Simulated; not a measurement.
# Cl4Be2, a composed functional: a self-consistent calculation at fixed positions

Program: an electronic-structure code (development build), plane waves with its own PAW datasets. The cell is a known structure type with other elements put in, at an estimated volume. It was generated, and needn't be a real material.

## Input

Lengths are in Å, energies in eV and positions fractional. Keys for the starting density, mixing and convergence are left out.

```yaml
crystal:
  lattice:
    - [0.0, 0.0, 5.129949]
    - [5.121449, 0.0, 0.0]
    - [2.560724, 4.809487, -2.564975]
  atoms:
    - { symbol: Cl, position: [0.11811, 0.1032, 0.23622] }
    - { symbol: Cl, position: [0.88189, 0.8968, 0.76378] }
    - { symbol: Cl, position: [0.38189, 0.33942, 0.76378] }
    - { symbol: Cl, position: [0.61811, 0.66058, 0.23622] }
    - { symbol: Be, position: [0.25, 0.0, 0.0] }
    - { symbol: Be, position: [0.75, 0.0, 0.0] }
kpoints:
  mp_grid: { grid: [4, 4, 4], shift: [0.0, 0.0, 0.0] }
magnetization:
  spin_polarized: false
scf:
  occupations: { method: tetrahedron }
  lower_state_search: "off"
hamiltonian:
  pseudopotentials: { kind: paw }
  xc: { exchange: r2scan, correlation: pbesol }
basis:
  ecutwfc: 500
```

## Result

- Free energy: -4543.8089 eV per cell, -757.3015 eV per atom (its zero depends on the PAW datasets)
- Valence electrons: 32
- k-points at the start of the run: 18
- Spin: not polarised

Electrons near each atom are the smooth valence density's integral over a sphere (radii in Å: Cl 1.28, Be 1.31). The spheres may overlap, only waves up to 11 Å⁻¹ are summed, and the values aren't ionic charges.

| Atom | Electrons |
|---|---|
| Cl 1 | 6.33 |
| Cl 2 | 6.33 |
| Cl 3 | 6.33 |
| Cl 4 | 6.33 |
| Be 5 | 2.44 |
| Be 6 | 2.44 |

Long-wave Fourier components of the smooth valence density, as its integral over the cell times exp(-iG·r), in electrons:

| h k l | d, Å | Re | Im |
|---|---|---|---|
| 0 0 1 | 4.809 | 4.08 | 0.00 |
| 0 1 0 | 4.521 | 4.74 | 0.00 |
| 0 1 1 | 4.521 | 4.74 | 0.00 |
| 1 1 1 | 2.894 | -13.1 | 0.00 |
| 1 1 -1 | 2.894 | 13.1 | 0.00 |
| 1 -1 0 | 2.894 | 13.1 | 0.00 |
| 1 -1 -2 | 2.894 | -13.1 | 0.00 |
| 0 1 2 | 2.718 | -0.79 | 0.00 |
| 0 1 -1 | 2.718 | -0.79 | 0.00 |
| 2 0 -1 | 2.565 | 10.4 | 0.00 |
| 0 2 1 | 2.561 | -9.30 | 0.00 |
| 0 0 2 | 2.405 | -8.70 | 0.00 |
| 2 0 0 | 2.263 | 0.53 | 0.00 |
| 2 0 -2 | 2.263 | 0.53 | 0.00 |

This state isn't known to be the ground state.
